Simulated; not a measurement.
# N, PBE: a self-consistent calculation at fixed positions

Program: an electronic-structure code (development build), plane waves with its own PAW datasets. The system is an isolated atom, molecule or cluster in a periodic box.

## Input

Lengths are in Å, energies in eV and positions fractional. Keys for the starting density, mixing and convergence are left out.

```yaml
crystal:
  lattice:
    - [9.973971, 0.0, 0.0]
    - [0.0, 9.677469, 0.0]
    - [0.0, 0.0, 10.97251]
  atoms:
    - { symbol: "N", position: [0.94188, 0.757431, 0.36741] }
kpoints:
  mp_grid: { grid: [1, 1, 1], shift: [0.0, 0.0, 0.0] }
magnetization:
  spin_polarized: false
scf:
  occupations: { method: cold, width: 0.0395 }
  lower_state_search: "off"
hamiltonian:
  pseudopotentials: { kind: paw }
  xc: pbe
basis:
  ecutwfc: 420
```

## Result

- Free energy: -375.6486 eV per cell, -375.6486 eV per atom (its zero depends on the PAW datasets)
- Energy extrapolated to zero smearing: -375.6356 eV per cell
- Valence electrons: 5
- k-points at the start of the run: 1
- Spin: not polarised

Electrons near each atom are the smooth valence density's integral over a sphere (radii in Å: N 1.02). The spheres may overlap, only waves up to 11 Å⁻¹ are summed, and the values aren't ionic charges.

| Atom | Electrons |
|---|---|
| N 1 | 3.99 |

Long-wave Fourier components of the smooth valence density, as its integral over the cell times exp(-iG·r), in electrons:

| h k l | d, Å | Re | Im |
|---|---|---|---|
| 0 0 1 | 10.973 | -3.23 | -3.56 |
| 1 0 0 | 9.974 | 4.45 | 1.70 |
| 0 1 0 | 9.678 | 0.22 | 4.75 |
| 1 0 1 | 7.380 | -1.67 | -4.27 |
| 1 0 -1 | 7.380 | -4.10 | 2.07 |
| 0 1 1 | 7.258 | 3.24 | -3.23 |
| 0 1 -1 | 7.258 | -3.53 | -2.92 |
| 1 1 0 | 6.946 | -1.42 | 4.31 |
| 1 -1 0 | 6.946 | 1.82 | -4.16 |
| 1 1 1 | 5.869 | 3.99 | -1.78 |
| 1 1 -1 | 5.869 | -2.15 | -3.81 |
| 1 -1 1 | 5.869 | -4.14 | 1.40 |
| 1 -1 -1 | 5.869 | 1.79 | 3.99 |
| 0 0 2 | 5.486 | -0.41 | 4.27 |

This state isn't known to be the ground state.
